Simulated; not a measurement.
# O8Na4Mn4, PBE +U: a self-consistent calculation at fixed positions

Program: an electronic-structure code (development build), plane waves with its own PAW datasets. The cell matches entry 1527537 of the Crystallography Open Database, at 0.987 times its volume per atom.

## Input

Lengths are in Å, energies in eV and positions fractional. Keys for the starting density, mixing and convergence are left out.

```yaml
crystal:
  lattice:
    - [2.84669441, 0.0, 0.0]
    - [0.0, 6.31072024, 0.0]
    - [0.0, 0.0, 9.52880919]
  atoms:
    - { symbol: O, position: [0.25, 0.172, 0.375], spin: 0.0 }
    - { symbol: O, position: [0.25, 0.172, 0.875], spin: 0.0 }
    - { symbol: O, position: [0.75, 0.828, 0.125], spin: 0.0 }
    - { symbol: O, position: [0.75, 0.828, 0.625], spin: 0.0 }
    - { symbol: Na, position: [0.25, 0.133, 0.125], spin: 0.0 }
    - { symbol: Na, position: [0.25, 0.133, 0.625], spin: 0.0 }
    - { symbol: Na, position: [0.75, 0.867, 0.375], spin: 0.0 }
    - { symbol: Na, position: [0.75, 0.867, 0.875], spin: 0.0 }
    - { symbol: O, position: [0.25, 0.582, 0.375], spin: 0.0 }
    - { symbol: O, position: [0.25, 0.582, 0.875], spin: 0.0 }
    - { symbol: O, position: [0.75, 0.418, 0.125], spin: 0.0 }
    - { symbol: O, position: [0.75, 0.418, 0.625], spin: 0.0 }
    - { symbol: Mn, position: [0.25, 0.6265, 0.125], spin: 4.5 }
    - { symbol: Mn, position: [0.25, 0.6265, 0.625], spin: -4.5 }
    - { symbol: Mn, position: [0.75, 0.3735, 0.375], spin: 4.5 }
    - { symbol: Mn, position: [0.75, 0.3735, 0.875], spin: -4.5 }
kpoints:
  mp_grid: { grid: [6, 3, 2], shift: [0.0, 0.0, 0.5] }
magnetization:
  spin_polarized: true
scf:
  occupations: { method: fermi_dirac }
hamiltonian:
  pseudopotentials: { kind: paw }
  xc: pbe
  hubbard:
    projectors: all-electron-ortho-atomic
    sites: [{ species: Mn, l: d, u_eff: 1.82 }]
basis:
  ecutwfc: 420
```

## Result

- Free energy: -26084.6425 eV per cell, -1630.2902 eV per atom (its zero depends on the PAW datasets)
- Energy extrapolated to zero smearing: -26084.6424 eV per cell
- Valence electrons: 144
- k-points at the start of the run: 12
- Spin: collinear
- Total spin moment of the cell: about 0.0 μB

Electrons near each atom are the smooth valence density's integral over a sphere (radii in Å: O 0.95, Na 1.40, Mn 1.40). The spheres may overlap, only waves up to 11 Å⁻¹ are summed, and the values aren't ionic charges. The spin moments are the program's own, from other spheres that don't overlap.

| Atom | Electrons | Spin moment, μB |
|---|---|---|
| O 1 | 5.73 | 0.03 |
| O 2 | 5.73 | -0.03 |
| O 3 | 5.73 | 0.03 |
| O 4 | 5.73 | -0.03 |
| Na 5 | 8.55 | 0.00 |
| Na 6 | 8.55 | 0.00 |
| Na 7 | 8.55 | 0.00 |
| Na 8 | 8.55 | 0.00 |
| O 9 | 5.72 | 0.01 |
| O 10 | 5.72 | -0.01 |
| O 11 | 5.72 | 0.01 |
| O 12 | 5.72 | -0.01 |
| Mn 13 | 15.09 | 3.18 |
| Mn 14 | 15.09 | -3.18 |
| Mn 15 | 15.09 | 3.18 |
| Mn 16 | 15.09 | -3.18 |

Long-wave Fourier components of the smooth valence density, as its integral over the cell times exp(-iG·r), in electrons:

| h k l | d, Å | Re | Im |
|---|---|---|---|
| 0 1 0 | 6.311 | -24.8 | 0.00 |
| 0 1 2 | 3.802 | 19.3 | 0.00 |
| 0 1 -2 | 3.802 | -19.3 | 0.00 |
| 0 2 0 | 3.155 | -4.42 | 0.00 |
| 0 2 2 | 2.631 | -35.0 | 0.00 |
| 0 2 -2 | 2.631 | 34.9 | 0.00 |
| 1 1 0 | 2.595 | 1.69 | 0.00 |
| 1 -1 0 | 2.595 | -1.69 | 0.00 |
| 1 0 2 | 2.444 | -29.3 | 0.00 |
| 1 0 -2 | 2.444 | 29.3 | 0.00 |
| 0 0 4 | 2.382 | -88.7 | 0.00 |
| 1 1 2 | 2.279 | 2.41 | 0.00 |
| 1 1 -2 | 2.279 | -2.40 | 0.00 |
| 1 -1 2 | 2.279 | 2.40 | 0.00 |

This state isn't known to be the ground state.
